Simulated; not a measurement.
# Pt2F6, PBE: a self-consistent calculation at fixed positions

Program: an electronic-structure code (development build), plane waves with its own PAW datasets. The cell is a known structure type with other elements put in, then strained and with its atoms displaced. It was generated, and needn't be a real material.

## Input

Lengths are in Å, energies in eV and positions fractional. Keys for the starting density, mixing and convergence are left out.

```yaml
crystal:
  lattice:
    - [5.100029, 0.008103, -0.00152]
    - [-2.542998, 4.39987, 0.011455]
    - [-0.006118, -2.924247, 4.803312]
  atoms:
    - { symbol: Pt, position: [0.974102, 0.962464, 0.981507] }
    - { symbol: Pt, position: [0.512551, 0.021534, 0.527096] }
    - { symbol: F, position: [0.271148, 0.191518, 0.747886] }
    - { symbol: F, position: [0.52854, 0.825791, 0.747297] }
    - { symbol: F, position: [0.900034, 0.461245, 0.743868] }
    - { symbol: F, position: [0.725406, 0.826741, 0.271457] }
    - { symbol: F, position: [0.449243, 0.18815, 0.299477] }
    - { symbol: F, position: [0.159288, 0.575257, 0.291043] }
kpoints:
  mp_grid: { grid: [4, 5, 4], shift: [0.0, 0.5, 0.0] }
magnetization:
  spin_polarized: false
scf:
  occupations: { method: fermi_dirac, width: 0.0802 }
  lower_state_search: "off"
hamiltonian:
  pseudopotentials: { kind: paw }
  xc: pbe
basis:
  ecutwfc: 420
```

## Result

- Free energy: -29887.2330 eV per cell, -3735.9041 eV per atom (its zero depends on the PAW datasets)
- Energy extrapolated to zero smearing: -29887.1360 eV per cell
- Valence electrons: 78
- k-points at the start of the run: 42
- Spin: not polarised

Electrons near each atom are the smooth valence density's integral over a sphere (radii in Å: Pt 1.40, F 0.96). The spheres may overlap, only waves up to 11 Å⁻¹ are summed, and the values aren't ionic charges.

| Atom | Electrons |
|---|---|
| Pt 1 | 16.48 |
| Pt 2 | 17.81 |
| F 3 | 6.66 |
| F 4 | 6.70 |
| F 5 | 6.75 |
| F 6 | 6.66 |
| F 7 | 6.68 |
| F 8 | 6.76 |

Long-wave Fourier components of the smooth valence density, as its integral over the cell times exp(-iG·r), in electrons:

| h k l | d, Å | Re | Im |
|---|---|---|---|
| 0 0 1 | 4.810 | -4.61 | 4.56 |
| 1 0 0 | 4.228 | -5.36 | 0.79 |
| 1 -1 0 | 4.219 | -2.74 | -0.49 |
| 0 1 -1 | 4.206 | -3.89 | 2.15 |
| 0 1 0 | 3.767 | 23.5 | 2.06 |
| 1 0 -1 | 3.766 | 25.5 | 1.37 |
| 1 -1 1 | 3.756 | 26.1 | -1.65 |
| 1 0 1 | 2.797 | 20.5 | 2.37 |
| 1 -1 -1 | 2.796 | 20.3 | 2.07 |
| 0 1 -2 | 2.784 | 20.2 | 1.16 |
| 2 -1 0 | 2.550 | 8.34 | 0.73 |
| 1 1 -1 | 2.548 | 1.20 | 2.62 |
| 1 -2 1 | 2.541 | 2.83 | -1.88 |
| 0 1 1 | 2.419 | 3.78 | 5.31 |

This state isn't known to be the ground state.
